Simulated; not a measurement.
# Bi2SSe2, r2SCAN: a self-consistent calculation at fixed positions

Program: an electronic-structure code (development build), plane waves with its own PAW datasets. The cell is a crystal's, with a point defect. It was generated, and needn't be a real material.

## Input

Lengths are in Å, energies in eV and positions fractional. Keys for the starting density, mixing and convergence are left out.

```yaml
crystal:
  lattice:
    - [4.121709, 0.138387, 0.036742]
    - [-1.941008, 3.424058, -0.10263]
    - [-1.935596, 0.869322, 9.158095]
  atoms:
    - { symbol: Bi, position: [0.444978, 0.634227, 0.209732] }
    - { symbol: Bi, position: [0.600798, 0.45025, 0.817317] }
    - { symbol: S, position: [0.161721, 0.790476, 0.628092] }
    - { symbol: Se, position: [0.793175, 0.254089, 0.350795] }
    - { symbol: Se, position: [0.007977, 0.025608, 0.991016] }
kpoints:
  mp_grid: { grid: [5, 5, 2], shift: [0.0, 0.0, 0.5] }
magnetization:
  spin_polarized: false
scf:
  occupations: { method: fermi_dirac }
  lower_state_search: "off"
hamiltonian:
  pseudopotentials: { kind: paw }
  xc: r2scan
basis:
  ecutwfc: 500
```

## Result

- Free energy: -36685.1219 eV per cell, -7337.0244 eV per atom (its zero depends on the PAW datasets)
- Energy extrapolated to zero smearing: -36685.1204 eV per cell
- Valence electrons: 68
- k-points at the start of the run: 25
- Spin: not polarised

Electrons near each atom are the smooth valence density's integral over a sphere (radii in Å: Bi 1.40, S 1.32, Se 1.40). The spheres may overlap, only waves up to 11 Å⁻¹ are summed, and the values aren't ionic charges.

| Atom | Electrons |
|---|---|
| Bi 1 | 12.82 |
| Bi 2 | 12.66 |
| S 3 | 5.12 |
| Se 4 | 15.10 |
| Se 5 | 15.14 |

Long-wave Fourier components of the smooth valence density, as its integral over the cell times exp(-iG·r), in electrons:

| h k l | d, Å | Re | Im |
|---|---|---|---|
| 0 0 1 | 9.195 | 11.4 | -8.16 |
| 0 0 2 | 4.598 | -7.63 | 12.7 |
| 1 0 0 | 3.619 | 0.93 | 10.5 |
| 1 0 -1 | 3.539 | 0.20 | -5.00 |
| 0 1 0 | 3.478 | -2.30 | -6.71 |
| 1 -1 -1 | 3.397 | 4.47 | -9.49 |
| 1 -1 0 | 3.372 | 6.44 | 2.90 |
| 0 1 1 | 3.339 | 3.56 | 3.03 |
| 1 0 1 | 3.219 | 7.16 | -3.19 |
| 0 1 -1 | 3.174 | 8.86 | 3.93 |
| 0 0 3 | 3.065 | 10.2 | 3.61 |
| 1 0 -2 | 3.057 | 38.1 | -5.85 |
| 1 -1 -2 | 3.029 | 4.66 | 3.36 |
| 1 -1 1 | 2.976 | 37.0 | 9.32 |

This state isn't known to be the ground state.
